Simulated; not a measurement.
# SiTe2, r2SCAN: a self-consistent calculation at fixed positions

Program: an electronic-structure code (development build), plane waves with its own PAW datasets. The cell matches entry 9009119 of the Crystallography Open Database, at 0.994 times its volume per atom.

## Input

Lengths are in Å, energies in eV and positions fractional. Keys for the starting density, mixing and convergence are left out.

```yaml
crystal:
  lattice:
    - [4.27083522, 0.0, 0.0]
    - [-2.13541761, 3.69865307, 0.0]
    - [0.0, 0.0, 6.69563186]
  atoms:
    - { symbol: Si, position: [0.0, 0.0, 0.0] }
    - { symbol: Te, position: [0.33333, 0.66667, 0.265] }
    - { symbol: Te, position: [0.66667, 0.33333, 0.735] }
kpoints:
  mp_grid: { grid: [5, 5, 3], shift: [0.0, 0.0, 0.5] }
magnetization:
  spin_polarized: false
scf:
  occupations: { method: methfessel_paxton, width: 0.0104 }
  lower_state_search: "off"
hamiltonian:
  pseudopotentials: { kind: paw }
  xc: r2scan
basis:
  ecutwfc: 500
```

## Result

- Free energy: -14627.3844 eV per cell, -4875.7948 eV per atom (its zero depends on the PAW datasets)
- Energy extrapolated to zero smearing: -14627.3845 eV per cell
- Valence electrons: 36
- k-points at the start of the run: 12
- Spin: not polarised

Electrons near each atom are the smooth valence density's integral over a sphere (radii in Å: Si 1.40, Te 1.40). The spheres may overlap, only waves up to 11 Å⁻¹ are summed, and the values aren't ionic charges.

| Atom | Electrons |
|---|---|
| Si 1 | 2.68 |
| Te 2 | 13.91 |
| Te 3 | 13.91 |

Long-wave Fourier components of the smooth valence density, as its integral over the cell times exp(-iG·r), in electrons:

| h k l | d, Å | Re | Im |
|---|---|---|---|
| 0 0 1 | 6.696 | 0.35 | 0.00 |
| 0 1 0 | 3.699 | -9.40 | 0.00 |
| 1 0 0 | 3.699 | -9.40 | 0.00 |
| 1 -1 0 | 3.699 | -9.40 | 0.00 |
| 0 0 2 | 3.348 | -18.8 | 0.00 |
| 0 1 1 | 3.237 | 19.2 | 0.00 |
| 0 1 -1 | 3.237 | -15.1 | 0.00 |
| 1 0 1 | 3.237 | -15.1 | 0.00 |
| 1 0 -1 | 3.237 | 19.2 | 0.00 |
| 1 -1 1 | 3.237 | 19.2 | 0.00 |
| 1 -1 -1 | 3.237 | -15.1 | 0.00 |
| 0 1 2 | 2.482 | 5.50 | 0.00 |
| 0 1 -2 | 2.482 | 10.5 | 0.00 |
| 1 0 2 | 2.482 | 10.5 | 0.00 |

This state isn't known to be the ground state.
